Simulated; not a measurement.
# US, a composed functional: a self-consistent calculation at fixed positions

Program: an electronic-structure code (development build), plane waves with its own PAW datasets. The cell is a known structure type with other elements put in, at an estimated volume. It was generated, and needn't be a real material.

## Input

Lengths are in Å, energies in eV and positions fractional. Keys for the starting density, mixing and convergence are left out.

```yaml
crystal:
  lattice:
    - [0.0, 2.888032, 2.888032]
    - [2.888032, 0.0, 2.888032]
    - [2.888032, 2.888032, 0.0]
  atoms:
    - { symbol: U, position: [0.0, 0.0, 0.0], spin: 2.0 }
    - { symbol: S, position: [0.5, 0.5, 0.5] }
kpoints:
  mp_grid: { grid: [5, 5, 5], shift: [0, 0, 0] }
magnetization:
  spin_polarized: true
scf:
  occupations: { method: cold, width: 0.0598 }
hamiltonian:
  pseudopotentials: { kind: paw }
  xc:
    exchange: pbe
    correlation: pbe
    exx: { coeff: 0.25, omega: 0.139 }
basis:
  ecutwfc: 420
```

## Result

- Free energy: -14995.8903 eV per cell, -7497.9452 eV per atom (its zero depends on the PAW datasets)
- Energy extrapolated to zero smearing: -14995.8906 eV per cell
- Valence electrons: 20
- k-points at the start of the run: 10
- Spin: collinear
- Total spin moment of the cell: about 2.9 μB

Electrons near each atom are the smooth valence density's integral over a sphere (radii in Å: U 1.40, S 1.32). The spheres may overlap, only waves up to 11 Å⁻¹ are summed, and the values aren't ionic charges. The spin moments are the program's own, from other spheres that don't overlap.

| Atom | Electrons | Spin moment, μB |
|---|---|---|
| U 1 | 10.90 | 2.57 |
| S 2 | 5.50 | -0.04 |

Long-wave Fourier components of the smooth valence density, as the integral over the cell of the density times exp(-iG·r), in electrons:

| h k l | d, Å | Re | Im |
|---|---|---|---|
| 0 0 1 | 3.335 | 3.38 | 0.00 |
| 0 1 0 | 3.335 | 3.38 | 0.00 |
| 1 0 0 | 3.335 | 3.36 | 0.00 |
| 1 1 1 | 3.335 | 3.36 | 0.00 |
| 0 1 1 | 2.888 | 7.66 | 0.00 |
| 1 0 1 | 2.888 | 7.68 | 0.00 |
| 1 1 0 | 2.888 | 7.67 | 0.00 |
| 0 1 -1 | 2.042 | 3.20 | 0.00 |
| 1 0 -1 | 2.042 | 3.20 | 0.00 |
| 1 1 2 | 2.042 | 3.21 | 0.00 |
| 1 2 1 | 2.042 | 3.20 | 0.00 |
| 1 -1 0 | 2.042 | 3.21 | 0.00 |
| 2 1 1 | 2.042 | 3.19 | 0.00 |
| 0 1 2 | 1.742 | 0.97 | 0.00 |

This state isn't known to be the ground state. An open f shell has many self-consistent states, and a run often ends in a higher one.
